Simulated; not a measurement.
# PtGeHf, r2SCAN: a self-consistent calculation at fixed positions

Program: an electronic-structure code (development build), plane waves with its own PAW datasets. The cell is a known structure type with other elements put in, at an estimated volume. It was generated, and needn't be a real material.

## Input

Lengths are in Å, energies in eV and positions fractional. Keys for the starting density, mixing and convergence are left out.

```yaml
crystal:
  lattice:
    - [0.0, 3.045762, 3.045762]
    - [3.045762, 0.0, 3.045762]
    - [3.045762, 3.045762, 0.0]
  atoms:
    - { symbol: Pt, position: [0.5, 0.5, 0.5] }
    - { symbol: Ge, position: [0.0, 0.0, 0.0] }
    - { symbol: Hf, position: [0.25, 0.25, 0.25] }
kpoints:
  mp_grid: { grid: [5, 5, 5], shift: [0.0, 0.0, 0.0] }
magnetization:
  spin_polarized: false
scf:
  occupations: { method: gaussian, width: 0.0316 }
  lower_state_search: "off"
hamiltonian:
  pseudopotentials: { kind: paw }
  xc: r2scan
basis:
  ecutwfc: 500
```

## Result

- Free energy: -32573.8050 eV per cell, -10857.9350 eV per atom (its zero depends on the PAW datasets)
- Energy extrapolated to zero smearing: -32573.8037 eV per cell
- Valence electrons: 58
- k-points at the start of the run: 10
- Spin: not polarised

Electrons near each atom are the smooth valence density's integral over a sphere (radii in Å: Pt 1.40, Ge 1.40, Hf 1.40). The spheres may overlap, only waves up to 11 Å⁻¹ are summed, and the values aren't ionic charges.

| Atom | Electrons |
|---|---|
| Pt 1 | 17.19 |
| Ge 2 | 13.15 |
| Hf 3 | 24.38 |

Long-wave Fourier components of the smooth valence density, as the integral over the cell of the density times exp(-iG·r), in electrons:

| h k l | d, Å | Re | Im |
|---|---|---|---|
| 0 0 1 | 3.517 | -1.85 | -19.1 |
| 0 1 0 | 3.517 | -1.85 | -19.1 |
| 1 0 0 | 3.517 | -1.85 | -19.1 |
| 1 1 1 | 3.517 | -1.85 | 19.1 |
| 0 1 1 | 3.046 | 3.22 | 0.00 |
| 1 0 1 | 3.046 | 3.22 | 0.00 |
| 1 1 0 | 3.046 | 3.22 | 0.00 |
| 0 1 -1 | 2.154 | 28.1 | 0.00 |
| 1 0 -1 | 2.154 | 28.1 | 0.00 |
| 1 1 2 | 2.154 | 28.1 | 0.00 |
| 1 2 1 | 2.154 | 28.1 | 0.00 |
| 1 -1 0 | 2.154 | 28.1 | 0.00 |
| 2 1 1 | 2.154 | 28.1 | 0.00 |
| 0 1 2 | 1.837 | 1.37 | 10.8 |

This state isn't known to be the ground state.
